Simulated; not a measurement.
# Sb2Na6, r2SCAN: a self-consistent calculation at fixed positions

Program: an electronic-structure code (development build), plane waves with its own PAW datasets. The cell is a known structure type with other elements put in, at an estimated volume, with no exact symmetry. It was generated, and needn't be a real material.

## Input

Lengths are in Å, energies in eV and positions fractional. Keys for the starting density, mixing and convergence are left out.

```yaml
crystal:
  lattice:
    - [5.27206731, 0.06447447, 0.12276804]
    - [-2.58019722, 4.51564667, -0.02583396]
    - [0.2168653, 0.07251399, 9.27331693]
  atoms:
    - { symbol: Sb, position: [0.342009, 0.667086, 0.24822] }
    - { symbol: Sb, position: [0.672391, 0.318074, 0.748131] }
    - { symbol: Na, position: [0.992271, 0.000897, 0.253855] }
    - { symbol: Na, position: [0.004315, 0.001834, 0.748874] }
    - { symbol: Na, position: [0.346513, 0.675765, 0.579012] }
    - { symbol: Na, position: [0.676389, 0.332749, 0.085941] }
    - { symbol: Na, position: [0.349515, 0.67677, 0.910362] }
    - { symbol: Na, position: [0.674313, 0.347536, 0.418511] }
kpoints:
  mp_grid: { grid: [4, 4, 2], shift: [0.5, 0.0, 0.5] }
magnetization:
  spin_polarized: false
scf:
  occupations: { method: fermi_dirac }
  lower_state_search: "off"
hamiltonian:
  pseudopotentials: { kind: paw }
  xc: r2scan
basis:
  ecutwfc: 500
```

## Result

- Free energy: -21934.4546 eV per cell, -2741.8068 eV per atom (its zero depends on the PAW datasets)
- Energy extrapolated to zero smearing: -21934.4546 eV per cell
- Valence electrons: 84
- k-points at the start of the run: 16
- Spin: not polarised

Electrons near each atom are the smooth valence density's integral over a sphere (radii in Å: Sb 1.40, Na 1.40). The spheres may overlap, only waves up to 11 Å⁻¹ are summed, and the values aren't ionic charges.

| Atom | Electrons |
|---|---|
| Sb 1 | 13.19 |
| Sb 2 | 13.19 |
| Na 3 | 8.31 |
| Na 4 | 8.32 |
| Na 5 | 8.26 |
| Na 6 | 8.25 |
| Na 7 | 8.25 |
| Na 8 | 8.26 |

Long-wave Fourier components of the smooth valence density, as the integral over the cell of the density times exp(-iG·r), in electrons:

| h k l | d, Å | Re | Im |
|---|---|---|---|
| 0 0 1 | 9.265 | -0.69 | 0.05 |
| 0 0 2 | 4.633 | -24.2 | 0.00 |
| 1 0 0 | 4.606 | -12.6 | 1.86 |
| 0 1 0 | 4.546 | -10.6 | 0.14 |
| 1 -1 0 | 4.511 | -12.3 | 1.80 |
| 1 0 1 | 4.205 | -6.29 | -0.08 |
| 1 -1 1 | 4.108 | 5.89 | -1.01 |
| 0 1 1 | 4.106 | 7.49 | 1.36 |
| 0 1 -1 | 4.058 | -6.45 | -1.77 |
| 1 0 -1 | 4.047 | 5.81 | 0.08 |
| 1 -1 -1 | 4.005 | -6.75 | 1.89 |
| 1 0 2 | 3.348 | -10.5 | 0.12 |
| 1 -1 2 | 3.285 | -10.6 | -0.18 |
| 0 1 2 | 3.269 | -12.7 | 0.68 |

This state isn't known to be the ground state.
